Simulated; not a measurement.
# O3Ta3N3, PBE: a self-consistent calculation at fixed positions

Program: an electronic-structure code (development build), plane waves with its own PAW datasets. The cell matches entry 1529710 of the Crystallography Open Database, at 1.024 times its volume per atom.

## Input

Lengths are in Å, energies in eV and positions fractional. Keys for the starting density, mixing and convergence are left out.

```yaml
crystal:
  lattice:
    - [7.368061, 0.0, 0.0]
    - [-3.68403, 6.380932, 0.0]
    - [0.0, 0.0, 4.072088]
  atoms:
    - { symbol: O, position: [0.0, 0.0, 0.5] }
    - { symbol: Ta, position: [0.0, 0.0, 0.0] }
    - { symbol: O, position: [0.3333, 0.6667, 0.5] }
    - { symbol: O, position: [0.6666, 0.3333, 0.5] }
    - { symbol: Ta, position: [0.3333, 0.6667, 0.0] }
    - { symbol: Ta, position: [0.6666, 0.3333, 0.0] }
    - { symbol: "N", position: [0.5, 0.0, 0.0] }
    - { symbol: "N", position: [0.5, 0.5, 0.0] }
    - { symbol: "N", position: [0.0, 0.5, 0.0] }
kpoints:
  mp_grid: { grid: [3, 3, 5], shift: [0.0, 0.0, 0.0] }
magnetization:
  spin_polarized: false
scf:
  occupations: { method: fermi_dirac, width: 0.0117 }
  lower_state_search: "off"
hamiltonian:
  pseudopotentials: { kind: paw }
  xc: pbe
basis:
  ecutwfc: 420
```

## Result

- Free energy: -32647.4647 eV per cell, -3627.4961 eV per atom (its zero depends on the PAW datasets)
- Energy extrapolated to zero smearing: -32647.4615 eV per cell
- Valence electrons: 72
- k-points at the start of the run: 12
- Spin: not polarised

Electrons near each atom are the smooth valence density's integral over a sphere (radii in Å: O 0.95, Ta 1.40, N 1.02). The spheres may overlap, only waves up to 11 Å⁻¹ are summed, and the values aren't ionic charges.

| Atom | Electrons |
|---|---|
| O 1 | 5.63 |
| Ta 2 | 10.72 |
| O 3 | 5.62 |
| O 4 | 5.62 |
| Ta 5 | 11.20 |
| Ta 6 | 11.20 |
| N 7 | 4.62 |
| N 8 | 4.62 |
| N 9 | 4.62 |

Long-wave Fourier components of the smooth valence density, as its integral over the cell times exp(-iG·r), in electrons:

| h k l | d, Å | Re | Im |
|---|---|---|---|
| 0 1 0 | 6.381 | -4.84 | 0.00 |
| 1 0 0 | 6.381 | -4.85 | -0.01 |
| 1 -1 0 | 6.381 | -4.85 | -0.01 |
| 0 0 1 | 4.072 | 21.8 | 0.00 |
| 1 1 0 | 3.684 | 34.2 | 0.01 |
| 1 -2 0 | 3.684 | 34.2 | 0.01 |
| 2 -1 0 | 3.684 | 34.2 | 0.02 |
| 0 1 1 | 3.433 | -3.74 | 0.00 |
| 0 1 -1 | 3.433 | -3.74 | 0.00 |
| 1 0 1 | 3.433 | -3.74 | 0.00 |
| 1 0 -1 | 3.433 | -3.74 | 0.00 |
| 1 -1 1 | 3.433 | -3.74 | 0.00 |
| 1 -1 -1 | 3.433 | -3.74 | 0.00 |
| 0 2 0 | 3.191 | 10.8 | 0.00 |

This state isn't known to be the ground state.
